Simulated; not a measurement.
# Eu2Ir2In8, r2SCAN: a self-consistent calculation at fixed positions

Program: an electronic-structure code (development build), plane waves with its own PAW datasets. The cell is strained, with displaced atoms. It was generated, and needn't be a real material.

## Input

Lengths are in Å, energies in eV and positions fractional. Keys for the starting density, mixing and convergence are left out.

```yaml
crystal:
  lattice:
    - [4.61519, -0.001557, 0.001182]
    - [2.310506, -8.65907, 0.005934]
    - [-0.001892, 0.004577, -7.410898]
  atoms:
    - { symbol: Eu, position: [0.393294, 0.258603, 0.741296] }
    - { symbol: Eu, position: [0.637512, 0.740477, 0.253463] }
    - { symbol: Ir, position: [0.748699, 0.55757, 0.767694] }
    - { symbol: Ir, position: [0.29459, 0.437721, 0.223855] }
    - { symbol: In, position: [0.170664, 0.614605, 0.972002] }
    - { symbol: In, position: [0.810448, 0.351559, 0.449328] }
    - { symbol: In, position: [0.780048, 0.354138, 0.05968] }
    - { symbol: In, position: [0.208763, 0.620669, 0.533665] }
    - { symbol: In, position: [0.565068, 0.86906, 0.727392] }
    - { symbol: In, position: [0.429169, 0.134397, 0.265679] }
    - { symbol: In, position: [0.981929, 0.000973, 0.985418] }
    - { symbol: In, position: [0.999065, 0.990151, 0.495528] }
kpoints:
  mp_grid: { grid: [4, 2, 3], shift: [0.5, 0.0, 0.5] }
magnetization:
  spin_polarized: false
scf:
  occupations: { method: fermi_dirac }
  lower_state_search: standard
hamiltonian:
  pseudopotentials: { kind: paw }
  xc: r2scan
basis:
  ecutwfc: 500
```

## Result

- Free energy: -86342.1237 eV per cell, -7195.1770 eV per atom (its zero depends on the PAW datasets)
- Energy extrapolated to zero smearing: -86341.9555 eV per cell
- Valence electrons: 172
- k-points at the start of the run: 12
- Spin: not polarised

Electrons near each atom are the smooth valence density's integral over a sphere (radii in Å: Eu 1.40, Ir 1.40, In 1.40). The spheres may overlap, only waves up to 11 Å⁻¹ are summed, and the values aren't ionic charges.

| Atom | Electrons |
|---|---|
| Eu 1 | 14.66 |
| Eu 2 | 14.66 |
| Ir 3 | 15.91 |
| Ir 4 | 16.18 |
| In 5 | 11.71 |
| In 6 | 11.51 |
| In 7 | 11.67 |
| In 8 | 11.48 |
| In 9 | 11.46 |
| In 10 | 11.49 |
| In 11 | 11.38 |
| In 12 | 11.43 |

Long-wave Fourier components of the smooth valence density, as its integral over the cell times exp(-iG·r), in electrons:

| h k l | d, Å | Re | Im |
|---|---|---|---|
| 0 1 0 | 8.658 | -23.5 | -2.93 |
| 0 0 1 | 7.411 | 0.16 | -2.64 |
| 0 1 -1 | 5.634 | 1.65 | -2.93 |
| 0 1 1 | 5.627 | -13.2 | 1.07 |
| 1 1 0 | 4.460 | -2.18 | 6.43 |
| 1 0 0 | 4.459 | -7.29 | 3.79 |
| 0 2 0 | 4.329 | 8.56 | 0.90 |
| 1 1 -1 | 3.823 | -4.43 | 5.88 |
| 1 0 -1 | 3.821 | 8.72 | -0.28 |
| 1 0 1 | 3.820 | -3.98 | 3.27 |
| 1 1 1 | 3.820 | 5.60 | -0.14 |
| 0 2 -1 | 3.740 | -0.89 | -4.65 |
| 0 2 1 | 3.736 | 9.80 | 2.20 |
| 0 0 2 | 3.705 | -15.1 | -1.98 |

This state isn't known to be the ground state.
